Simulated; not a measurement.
# Ru6C2, r2SCAN: a self-consistent calculation at fixed positions

Program: an electronic-structure code (development build), plane waves with its own PAW datasets. The cell is a known structure type with other elements put in, at an estimated volume. It was generated, and needn't be a real material.

## Input

Lengths are in Å, energies in eV and positions fractional. Keys for the starting density, mixing and convergence are left out.

```yaml
crystal:
  lattice:
    - [4.92734052, 0.0, 0.0]
    - [-2.46367026, 4.2672086, 0.0]
    - [-2.46367026, 1.42240287, 4.66075778]
  atoms:
    - { symbol: Ru, position: [0.5833, 0.75, 0.75] }
    - { symbol: Ru, position: [0.25, 0.0833, 0.75] }
    - { symbol: Ru, position: [0.9167, 0.4167, 0.75] }
    - { symbol: Ru, position: [0.4167, 0.25, 0.25] }
    - { symbol: Ru, position: [0.75, 0.9167, 0.25] }
    - { symbol: Ru, position: [0.0833, 0.5833, 0.25] }
    - { symbol: C, position: [0.0, 0.0, 0.0] }
    - { symbol: C, position: [0.5, 0.5, 0.5] }
kpoints:
  mp_grid: { grid: [5, 5, 4], shift: [0.5, 0.5, 0.0] }
magnetization:
  spin_polarized: false
scf:
  occupations: { method: gaussian, width: 0.2273 }
  lower_state_search: "off"
hamiltonian:
  pseudopotentials: { kind: paw }
  xc: r2scan
basis:
  ecutwfc: 500
```

## Result

- Free energy: -35844.8833 eV per cell, -4480.6104 eV per atom (its zero depends on the PAW datasets)
- Energy extrapolated to zero smearing: -35844.7708 eV per cell
- Valence electrons: 104
- k-points at the start of the run: 33
- Spin: not polarised

Electrons near each atom are the smooth valence density's integral over a sphere (radii in Å: Ru 1.40, C 1.06). The spheres may overlap, only waves up to 11 Å⁻¹ are summed, and the values aren't ionic charges.

| Atom | Electrons |
|---|---|
| Ru 1 | 15.47 |
| Ru 2 | 15.47 |
| Ru 3 | 15.47 |
| Ru 4 | 15.47 |
| Ru 5 | 15.47 |
| Ru 6 | 15.47 |
| C 7 | 4.39 |
| C 8 | 4.39 |

Long-wave Fourier components of the smooth valence density, as its integral over the cell times exp(-iG·r), in electrons:

| h k l | d, Å | Re | Im |
|---|---|---|---|
| 0 1 1 | 3.642 | 5.42 | 0.00 |
| 1 -1 0 | 3.642 | 5.41 | 0.00 |
| 1 0 -1 | 3.642 | 5.42 | 0.00 |
| 0 1 -1 | 2.704 | 4.03 | 0.00 |
| 1 0 1 | 2.704 | 4.03 | 0.00 |
| 1 -1 -2 | 2.704 | 4.03 | 0.00 |
| 1 -2 -1 | 2.464 | -19.7 | 0.00 |
| 2 -1 -1 | 2.464 | -19.7 | 0.00 |
| 1 1 0 | 2.464 | -19.7 | 0.00 |
| 0 0 2 | 2.330 | -40.1 | 0.00 |
| 1 1 1 | 2.178 | 34.2 | 0.00 |
| 1 -2 -2 | 2.178 | -34.2 | 0.00 |
| 2 -1 0 | 2.178 | -34.2 | 0.00 |
| 2 -1 -2 | 2.178 | 34.2 | 0.00 |

This state isn't known to be the ground state.
